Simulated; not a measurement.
# H8Na2Ga2Li2AgAl, r2SCAN: a self-consistent calculation at fixed positions

Program: an electronic-structure code (development build), plane waves with its own PAW datasets. The cell is a stack of two films. It was generated, and needn't be a real material.

## Input

Lengths are in Å, energies in eV and positions fractional. Keys for the starting density, mixing and convergence are left out.

```yaml
crystal:
  lattice:
    - [4.493553, -0.002215, 0.214907]
    - [0.003204, -6.983482, 0.002591]
    - [0.369927, -0.003084, 7.927689]
  atoms:
    - { symbol: H, position: [0.479813, 0.08779, 0.113431] }
    - { symbol: H, position: [0.168666, 0.564558, 0.522519] }
    - { symbol: H, position: [0.483755, 0.55165, 0.12225] }
    - { symbol: H, position: [0.162846, 0.071058, 0.535825] }
    - { symbol: H, position: [0.001747, 0.891793, 0.212568] }
    - { symbol: H, position: [0.61952, 0.382549, 0.457174] }
    - { symbol: H, position: [0.645041, 0.765669, 0.445523] }
    - { symbol: H, position: [0.988437, 0.246473, 0.209032] }
    - { symbol: Na, position: [0.690021, 0.082755, 0.421885] }
    - { symbol: Na, position: [0.959067, 0.567705, 0.23193] }
    - { symbol: Ga, position: [0.136611, 0.080705, 0.106185] }
    - { symbol: Ga, position: [0.526224, 0.557459, 0.548829] }
    - { symbol: Li, position: [0.044149, 0.601141, 0.83625] }
    - { symbol: Ag, position: [0.550766, 0.867404, 0.844777] }
    - { symbol: Al, position: [0.044829, 0.10525, 0.854128] }
    - { symbol: Li, position: [0.535403, 0.361072, 0.855086] }
kpoints:
  mp_grid: { grid: [4, 3, 3], shift: [0.0, 0.0, 0.0] }
magnetization:
  spin_polarized: false
scf:
  occupations: { method: fermi_dirac }
  lower_state_search: "off"
hamiltonian:
  pseudopotentials: { kind: paw }
  xc: r2scan
total_charge: -1
basis:
  ecutwfc: 500
```

## Result

- Free energy: -19232.9723 eV per cell, -1202.0608 eV per atom (its zero depends on the PAW datasets)
- Energy extrapolated to zero smearing: -19232.9342 eV per cell
- Valence electrons: 81
- k-points at the start of the run: 19
- Spin: not polarised

Electrons near each atom are the smooth valence density's integral over a sphere (radii in Å: H 0.66, Na 1.40, Ga 1.40, Li 1.40, Ag 1.40, Al 1.40). The spheres may overlap, only waves up to 11 Å⁻¹ are summed, and the values aren't ionic charges.

| Atom | Electrons |
|---|---|
| H 1 | 0.70 |
| H 2 | 0.67 |
| H 3 | 0.58 |
| H 4 | 0.56 |
| H 5 | 0.68 |
| H 6 | 0.76 |
| H 7 | 0.66 |
| H 8 | 0.72 |
| Na 9 | 8.24 |
| Na 10 | 8.24 |
| Ga 11 | 12.79 |
| Ga 12 | 12.39 |
| Li 13 | 2.42 |
| Ag 14 | 18.01 |
| Al 15 | 2.18 |
| Li 16 | 2.54 |

Long-wave Fourier components of the smooth valence density, as its integral over the cell times exp(-iG·r), in electrons:

| h k l | d, Å | Re | Im |
|---|---|---|---|
| 0 0 1 | 7.901 | 4.02 | 1.46 |
| 0 1 0 | 6.984 | 8.72 | 8.57 |
| 0 1 1 | 5.234 | 4.42 | 2.58 |
| 0 1 -1 | 5.231 | 29.2 | -0.68 |
| 1 0 0 | 4.479 | -13.0 | 6.52 |
| 1 0 1 | 4.064 | 6.77 | -35.0 |
| 0 0 2 | 3.950 | 2.07 | 4.93 |
| 1 1 0 | 3.772 | -5.83 | -12.5 |
| 1 -1 0 | 3.768 | 4.00 | 9.62 |
| 1 0 -1 | 3.748 | 13.0 | 12.5 |
| 1 1 1 | 3.514 | -10.6 | -13.8 |
| 1 -1 1 | 3.511 | -14.9 | -3.33 |
| 0 2 0 | 3.492 | 20.6 | -13.6 |
| 0 1 2 | 3.439 | -7.50 | 3.01 |

This state isn't known to be the ground state.
